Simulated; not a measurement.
# Tb2Ru2AsO2, PBE: a self-consistent calculation at fixed positions

Program: an electronic-structure code (development build), plane waves with its own PAW datasets. The cell is a crystal's, with a point defect. It was generated, and needn't be a real material.

## Input

Lengths are in Å, energies in eV and positions fractional. Keys for the starting density, mixing and convergence are left out.

```yaml
crystal:
  lattice:
    - [4.095036, 0.084238, 0.020799]
    - [0.084238, 4.090019, 0.042974]
    - [0.041702, 0.086163, 8.153298]
  atoms:
    - { symbol: Tb, position: [0.263903, 0.310543, 0.133194] }
    - { symbol: Tb, position: [0.703587, 0.751057, 0.879331] }
    - { symbol: Ru, position: [0.737696, 0.24094, 0.507387] }
    - { symbol: Ru, position: [0.277978, 0.749426, 0.504763] }
    - { symbol: As, position: [0.198747, 0.317046, 0.669678] }
    - { symbol: O, position: [0.748506, 0.218379, 0.997629] }
    - { symbol: O, position: [0.229385, 0.788286, 0.007649] }
kpoints:
  mp_grid: { grid: [5, 5, 3], shift: [0.5, 0.5, 0.5] }
magnetization:
  spin_polarized: false
scf:
  occupations: { method: fermi_dirac }
  lower_state_search: "off"
hamiltonian:
  pseudopotentials: { kind: paw }
  xc: pbe
basis:
  ecutwfc: 420
```

## Result

- Free energy: -37629.8787 eV per cell, -5375.6970 eV per atom (its zero depends on the PAW datasets)
- Energy extrapolated to zero smearing: -37629.0253 eV per cell
- Valence electrons: 97
- k-points at the start of the run: 38
- Spin: not polarised

Electrons near each atom are the smooth valence density's integral over a sphere (radii in Å: Tb 1.40, Ru 1.40, As 1.40, O 0.95). The spheres may overlap, only waves up to 11 Å⁻¹ are summed, and the values aren't ionic charges.

| Atom | Electrons |
|---|---|
| Tb 1 | 16.90 |
| Tb 2 | 16.98 |
| Ru 3 | 15.00 |
| Ru 4 | 15.06 |
| As 5 | 14.50 |
| O 6 | 5.68 |
| O 7 | 5.69 |

Long-wave Fourier components of the smooth valence density, as its integral over the cell times exp(-iG·r), in electrons:

| h k l | d, Å | Re | Im |
|---|---|---|---|
| 0 0 1 | 8.152 | -0.53 | 12.3 |
| 1 0 0 | 4.092 | -3.93 | -11.5 |
| 0 1 0 | 4.087 | -7.11 | -9.78 |
| 0 0 2 | 4.076 | 27.4 | -12.1 |
| 0 1 1 | 3.684 | -8.20 | 5.91 |
| 1 0 1 | 3.671 | -11.6 | 6.60 |
| 1 0 -1 | 3.643 | 7.84 | 4.20 |
| 0 1 -1 | 3.623 | 9.37 | 6.51 |
| 1 1 0 | 2.953 | -3.52 | 3.08 |
| 0 1 2 | 2.916 | -24.3 | 14.0 |
| 1 0 2 | 2.902 | -33.8 | 2.06 |
| 1 0 -2 | 2.874 | 26.5 | 11.5 |
| 0 1 -2 | 2.856 | 33.7 | -1.04 |
| 1 -1 0 | 2.834 | 1.97 | 13.8 |

This state isn't known to be the ground state.
